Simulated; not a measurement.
# Ge2Lu2Au2, r2SCAN: a self-consistent calculation at fixed positions

Program: an electronic-structure code (development build), plane waves with its own PAW datasets. The cell is a known structure type with other elements put in, at an estimated volume, with no exact symmetry. It was generated, and needn't be a real material.

## Input

Lengths are in Å, energies in eV and positions fractional. Keys for the starting density, mixing and convergence are left out.

```yaml
crystal:
  lattice:
    - [4.44307971, -0.00034537, -0.00206513]
    - [-2.22183965, 3.84556638, 0.0012883]
    - [-0.00335648, 0.00048008, 7.21067269]
  atoms:
    - { symbol: Ge, position: [0.253355, 0.687647, 0.288623] }
    - { symbol: Ge, position: [0.733519, 0.341164, 0.785287] }
    - { symbol: Lu, position: [0.01694, 0.055799, 0.026292] }
    - { symbol: Lu, position: [0.01678, 0.003789, 0.5011] }
    - { symbol: Au, position: [0.346063, 0.710457, 0.733757] }
    - { symbol: Au, position: [0.653001, 0.390538, 0.243758] }
kpoints:
  mp_grid: { grid: [5, 5, 3], shift: [0.0, 0.0, 0.0] }
magnetization:
  spin_polarized: false
scf:
  occupations: { method: fermi_dirac }
  lower_state_search: "off"
hamiltonian:
  pseudopotentials: { kind: paw }
  xc: r2scan
basis:
  ecutwfc: 500
```

## Result

- Free energy: -64423.8252 eV per cell, -10737.3042 eV per atom (its zero depends on the PAW datasets)
- Energy extrapolated to zero smearing: -64423.8052 eV per cell
- Valence electrons: 116
- k-points at the start of the run: 38
- Spin: not polarised

Electrons near each atom are the smooth valence density's integral over a sphere (radii in Å: Ge 1.40, Lu 1.40, Au 1.40). The spheres may overlap, only waves up to 11 Å⁻¹ are summed, and the values aren't ionic charges.

| Atom | Electrons |
|---|---|
| Ge 1 | 13.30 |
| Ge 2 | 13.20 |
| Lu 3 | 22.79 |
| Lu 4 | 22.87 |
| Au 5 | 18.06 |
| Au 6 | 18.10 |

Long-wave Fourier components of the smooth valence density, as the integral over the cell of the density times exp(-iG·r), in electrons:

| h k l | d, Å | Re | Im |
|---|---|---|---|
| 0 0 1 | 7.211 | -1.67 | -3.61 |
| 1 -1 0 | 3.848 | 9.11 | -2.84 |
| 1 0 0 | 3.847 | 21.2 | -4.24 |
| 0 1 0 | 3.845 | 13.1 | -1.48 |
| 0 0 2 | 3.605 | -8.96 | -0.58 |
| 1 -1 -1 | 3.396 | 12.1 | 10.9 |
| 1 0 -1 | 3.395 | -0.72 | 9.98 |
| 1 -1 1 | 3.393 | -10.9 | -6.99 |
| 0 1 1 | 3.393 | -5.63 | -9.21 |
| 1 0 1 | 3.393 | 0.72 | 2.73 |
| 0 1 -1 | 3.393 | 2.17 | -14.1 |
| 1 -1 -2 | 2.632 | 48.4 | 17.5 |
| 1 0 -2 | 2.632 | 44.4 | 0.68 |
| 0 1 2 | 2.630 | 46.6 | -16.9 |

This state isn't known to be the ground state.
